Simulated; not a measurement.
# Ba3Zn3O6F, r2SCAN: a self-consistent calculation at fixed positions

Program: an electronic-structure code (development build), plane waves with its own PAW datasets. The cell is a crystal's, with a point defect. It was generated, and needn't be a real material.

## Input

Lengths are in Å, energies in eV and positions fractional. Keys for the starting density, mixing and convergence are left out.

```yaml
crystal:
  lattice:
    - [3.116419, 5.140076, 0.083022]
    - [-3.058964, 5.106905, -0.179599]
    - [0.297183, -0.063097, 6.871206]
  atoms:
    - { symbol: Ba, position: [0.658012, 0.337741, 0.81755] }
    - { symbol: Ba, position: [0.008768, 0.644505, 0.156047] }
    - { symbol: Ba, position: [0.336593, 0.998101, 0.502066] }
    - { symbol: Zn, position: [0.495357, 0.495423, 0.334799] }
    - { symbol: Zn, position: [0.003722, 0.507347, 0.667004] }
    - { symbol: Zn, position: [0.472064, 0.002407, 0.994082] }
    - { symbol: O, position: [0.417326, 0.772744, 0.145541] }
    - { symbol: O, position: [0.812709, 0.411081, 0.494157] }
    - { symbol: O, position: [0.758707, 0.813758, 0.81544] }
    - { symbol: O, position: [0.184237, 0.22843, 0.836272] }
    - { symbol: O, position: [0.211549, 0.60385, 0.519202] }
    - { symbol: O, position: [0.56951, 0.20695, 0.20079] }
    - { symbol: F, position: [0.928145, 0.900999, 0.521971] }
kpoints:
  mp_grid: { grid: [4, 4, 3], shift: [0.5, 0.5, 0.0] }
magnetization:
  spin_polarized: false
scf:
  occupations: { method: fermi_dirac, width: 0.0154 }
  lower_state_search: "off"
hamiltonian:
  pseudopotentials: { kind: paw }
  xc: r2scan
basis:
  ecutwfc: 500
```

## Result

- Free energy: -32097.8017 eV per cell, -2469.0617 eV per atom (its zero depends on the PAW datasets)
- Energy extrapolated to zero smearing: -32097.7950 eV per cell
- Valence electrons: 109
- k-points at the start of the run: 24
- Spin: not polarised

Electrons near each atom are the smooth valence density's integral over a sphere (radii in Å: Ba 1.40, Zn 1.40, O 0.95, F 0.96). The spheres may overlap, only waves up to 11 Å⁻¹ are summed, and the values aren't ionic charges.

| Atom | Electrons |
|---|---|
| Ba 1 | 7.37 |
| Ba 2 | 7.34 |
| Ba 3 | 7.40 |
| Zn 4 | 12.28 |
| Zn 5 | 12.22 |
| Zn 6 | 11.92 |
| O 7 | 5.68 |
| O 8 | 5.66 |
| O 9 | 5.69 |
| O 10 | 5.68 |
| O 11 | 5.65 |
| O 12 | 5.70 |
| F 13 | 6.66 |

Long-wave Fourier components of the smooth valence density, as its integral over the cell times exp(-iG·r), in electrons:

| h k l | d, Å | Re | Im |
|---|---|---|---|
| 0 0 1 | 6.851 | -7.92 | 2.77 |
| 1 0 0 | 5.306 | -8.78 | -0.02 |
| 0 1 0 | 5.250 | -9.80 | 3.58 |
| 1 1 0 | 5.123 | -11.3 | 4.64 |
| 0 1 -1 | 4.345 | 10.9 | -4.32 |
| 1 0 1 | 4.332 | -21.7 | 21.7 |
| 1 1 -1 | 4.141 | -18.5 | 18.0 |
| 1 0 -1 | 4.071 | -12.3 | -19.5 |
| 1 1 1 | 4.065 | -11.7 | -21.5 |
| 0 1 1 | 4.010 | 21.9 | -1.34 |
| 0 0 2 | 3.426 | 4.21 | -2.05 |
| 1 -1 0 | 3.079 | -13.0 | -8.43 |
| 2 1 0 | 3.002 | -17.2 | 13.0 |
| 0 1 -2 | 2.985 | 6.63 | 4.73 |

This state isn't known to be the ground state.
